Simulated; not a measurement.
# Ho2Si4Pt4, PBE: a self-consistent calculation at fixed positions

Program: an electronic-structure code (development build), plane waves with its own PAW datasets. The cell is strained, with displaced atoms. It was generated, and needn't be a real material.

## Input

Lengths are in Å, energies in eV and positions fractional. Keys for the starting density, mixing and convergence are left out.

```yaml
crystal:
  lattice:
    - [-2.088519, 2.088523, 4.953677]
    - [4.178755, -0.000292, 0.000848]
    - [2.087935, 6.269545, -4.9556]
  atoms:
    - { symbol: Ho, position: [0.993622, 0.993965, 0.987151] }
    - { symbol: Ho, position: [0.492234, 0.006388, 0.512398] }
    - { symbol: Si, position: [0.06351, 0.404542, 0.31276] }
    - { symbol: Si, position: [0.576017, 0.359461, 0.834608] }
    - { symbol: Si, position: [0.451303, 0.628581, 0.17794] }
    - { symbol: Si, position: [0.961564, 0.639331, 0.682164] }
    - { symbol: Pt, position: [0.137411, 0.231161, 0.631509] }
    - { symbol: Pt, position: [0.609626, 0.289865, 0.084477] }
    - { symbol: Pt, position: [0.371995, 0.733502, 0.879078] }
    - { symbol: Pt, position: [0.872036, 0.756399, 0.362009] }
kpoints:
  mp_grid: { grid: [4, 5, 3], shift: [0.5, 0.5, 0.5] }
magnetization:
  spin_polarized: false
scf:
  occupations: { method: fermi_dirac }
  lower_state_search: "off"
hamiltonian:
  pseudopotentials: { kind: paw }
  xc: pbe
basis:
  ecutwfc: 420
```

## Result

- Free energy: -75276.6385 eV per cell, -7527.6639 eV per atom (its zero depends on the PAW datasets)
- Energy extrapolated to zero smearing: -75275.9124 eV per cell
- Valence electrons: 130
- k-points at the start of the run: 30
- Spin: not polarised

Electrons near each atom are the smooth valence density's integral over a sphere (radii in Å: Ho 1.40, Si 1.40, Pt 1.40). The spheres may overlap, only waves up to 11 Å⁻¹ are summed, and the values aren't ionic charges.

| Atom | Electrons |
|---|---|
| Ho 1 | 18.97 |
| Ho 2 | 18.91 |
| Si 3 | 3.69 |
| Si 4 | 4.76 |
| Si 5 | 3.97 |
| Si 6 | 3.93 |
| Pt 7 | 17.31 |
| Pt 8 | 17.62 |
| Pt 9 | 17.46 |
| Pt 10 | 17.29 |

Long-wave Fourier components of the smooth valence density, as its integral over the cell times exp(-iG·r), in electrons:

| h k l | d, Å | Re | Im |
|---|---|---|---|
| 0 0 1 | 7.702 | 4.84 | 5.48 |
| 1 0 0 | 5.182 | -1.66 | -1.99 |
| 1 0 -1 | 4.955 | -25.2 | 4.73 |
| 0 0 2 | 3.851 | 30.4 | 1.71 |
| 0 1 0 | 3.851 | 23.6 | 0.67 |
| 1 0 1 | 3.850 | 24.2 | 1.13 |
| 1 -1 -1 | 3.850 | 26.6 | 1.69 |
| 0 1 1 | 3.673 | -0.84 | 4.04 |
| 1 -1 0 | 3.673 | 6.05 | -4.81 |
| 1 0 -2 | 3.582 | -4.75 | -2.10 |
| 0 1 -1 | 3.254 | -8.58 | -4.10 |
| 1 -1 -2 | 3.253 | -0.80 | -5.30 |
| 1 -1 1 | 2.955 | -9.70 | -2.86 |
| 0 1 2 | 2.955 | -12.1 | -5.39 |

This state isn't known to be the ground state.
